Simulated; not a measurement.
# Li4S2O8, PBE: a self-consistent calculation at fixed positions

Program: an electronic-structure code (development build), plane waves with its own PAW datasets. The cell matches entry 1544345 of the Crystallography Open Database, at 1.009 times its volume per atom.

## Input

Lengths are in Å, energies in eV and positions fractional. Keys for the starting density, mixing and convergence are left out.

```yaml
crystal:
  lattice:
    - [2.680476, 3.977838, 0.0]
    - [2.680476, -3.977838, 0.0]
    - [0.0, 0.0, -6.046968]
  atoms:
    - { symbol: Li, position: [0.5, 0.5, 0.0] }
    - { symbol: Li, position: [0.5, 0.5, 0.5] }
    - { symbol: Li, position: [0.195, 0.805, 0.75] }
    - { symbol: Li, position: [0.805, 0.195, 0.25] }
    - { symbol: S, position: [0.857, 0.143, 0.75] }
    - { symbol: S, position: [0.143, 0.857, 0.25] }
    - { symbol: O, position: [0.246, 0.754, 0.4425] }
    - { symbol: O, position: [0.754, 0.246, 0.9425] }
    - { symbol: O, position: [0.754, 0.246, 0.5575] }
    - { symbol: O, position: [0.246, 0.754, 0.0575] }
    - { symbol: O, position: [0.7354, 0.8134, 0.75] }
    - { symbol: O, position: [0.2646, 0.1866, 0.25] }
    - { symbol: O, position: [0.8134, 0.7354, 0.25] }
    - { symbol: O, position: [0.1866, 0.2646, 0.75] }
kpoints:
  mp_grid: { grid: [4, 4, 3], shift: [0.5, 0.5, 0.5] }
magnetization:
  spin_polarized: false
scf:
  occupations: { method: fermi_dirac }
  lower_state_search: "off"
hamiltonian:
  pseudopotentials: { kind: paw }
  xc: pbe
basis:
  ecutwfc: 420
```

## Result

- Free energy: -7167.5425 eV per cell, -511.9673 eV per atom (its zero depends on the PAW datasets)
- Energy extrapolated to zero smearing: -7167.5425 eV per cell
- Valence electrons: 72
- k-points at the start of the run: 12
- Spin: not polarised

Electrons near each atom are the smooth valence density's integral over a sphere (radii in Å: Li 1.40, S 1.32, O 0.95). The spheres may overlap, only waves up to 11 Å⁻¹ are summed, and the values aren't ionic charges.

| Atom | Electrons |
|---|---|
| Li 1 | 3.23 |
| Li 2 | 3.23 |
| Li 3 | 3.34 |
| Li 4 | 3.34 |
| S 5 | 10.96 |
| S 6 | 10.96 |
| O 7 | 6.08 |
| O 8 | 6.08 |
| O 9 | 6.08 |
| O 10 | 6.08 |
| O 11 | 6.00 |
| O 12 | 6.00 |
| O 13 | 6.00 |
| O 14 | 6.00 |

Long-wave Fourier components of the smooth valence density, as the integral over the cell of the density times exp(-iG·r), in electrons:

| h k l | d, Å | Re | Im |
|---|---|---|---|
| 0 1 0 | 4.446 | 5.32 | 0.00 |
| 1 0 0 | 4.446 | 5.32 | 0.00 |
| 1 -1 0 | 3.978 | -2.92 | 0.00 |
| 0 1 1 | 3.582 | 8.53 | 0.00 |
| 0 1 -1 | 3.582 | -8.53 | 0.00 |
| 1 0 1 | 3.582 | -8.53 | 0.00 |
| 1 0 -1 | 3.582 | 8.53 | 0.00 |
| 1 -1 1 | 3.323 | -12.0 | 0.00 |
| 1 -1 -1 | 3.323 | 12.0 | 0.00 |
| 0 0 2 | 3.023 | -8.82 | 0.00 |
| 1 1 0 | 2.680 | 11.3 | 0.00 |
| 0 1 2 | 2.500 | -8.55 | 0.00 |
| 0 1 -2 | 2.500 | -8.55 | 0.00 |
| 1 0 2 | 2.500 | -8.55 | 0.00 |

This state isn't known to be the ground state.
